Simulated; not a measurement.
# Rh3BMo, r2SCAN: a self-consistent calculation at fixed positions

Program: an electronic-structure code (development build), plane waves with its own PAW datasets. The cell is a known structure type with other elements put in, at an estimated volume. It was generated, and needn't be a real material.

## Input

Lengths are in Å, energies in eV and positions fractional. Keys for the starting density, mixing and convergence are left out.

```yaml
crystal:
  lattice:
    - [3.900568, 0.0, 0.0]
    - [0.0, 3.900568, 0.0]
    - [0.0, 0.0, 3.900568]
  atoms:
    - { symbol: Rh, position: [0.0, 0.5, 0.5] }
    - { symbol: Rh, position: [0.5, 0.0, 0.5] }
    - { symbol: Rh, position: [0.5, 0.5, 0.0] }
    - { symbol: B, position: [0.5, 0.5, 0.5] }
    - { symbol: Mo, position: [0.0, 0.0, 0.0] }
kpoints:
  mp_grid: { grid: [5, 5, 5], shift: [0.0, 0.0, 0.0] }
magnetization:
  spin_polarized: false
scf:
  occupations: { method: fermi_dirac }
  lower_state_search: "off"
hamiltonian:
  pseudopotentials: { kind: paw }
  xc: r2scan
basis:
  ecutwfc: 500
```

## Result

- Free energy: -24368.8390 eV per cell, -4873.7678 eV per atom (its zero depends on the PAW datasets)
- Energy extrapolated to zero smearing: -24368.7345 eV per cell
- Valence electrons: 68
- k-points at the start of the run: 10
- Spin: not polarised

Electrons near each atom are the smooth valence density's integral over a sphere (radii in Å: Rh 1.40, B 1.15, Mo 1.40). The spheres may overlap, only waves up to 11 Å⁻¹ are summed, and the values aren't ionic charges.

| Atom | Electrons |
|---|---|
| Rh 1 | 16.99 |
| Rh 2 | 16.99 |
| Rh 3 | 16.99 |
| B 4 | 4.31 |
| Mo 5 | 12.61 |

Long-wave Fourier components of the smooth valence density, as its integral over the cell times exp(-iG·r), in electrons:

| h k l | d, Å | Re | Im |
|---|---|---|---|
| 0 0 1 | 3.901 | -5.06 | 0.00 |
| 0 1 0 | 3.901 | -5.06 | 0.00 |
| 1 0 0 | 3.901 | -5.06 | 0.00 |
| 0 1 1 | 2.758 | -1.78 | 0.00 |
| 0 1 -1 | 2.758 | -1.78 | 0.00 |
| 1 0 1 | 2.758 | -1.78 | 0.00 |
| 1 0 -1 | 2.758 | -1.78 | 0.00 |
| 1 1 0 | 2.758 | -1.78 | 0.00 |
| 1 -1 0 | 2.758 | -1.78 | 0.00 |
| 1 1 1 | 2.252 | 28.1 | 0.00 |
| 1 1 -1 | 2.252 | 28.1 | 0.00 |
| 1 -1 1 | 2.252 | 28.1 | 0.00 |
| 1 -1 -1 | 2.252 | 28.1 | 0.00 |
| 0 0 2 | 1.950 | 23.8 | 0.00 |

This state isn't known to be the ground state.
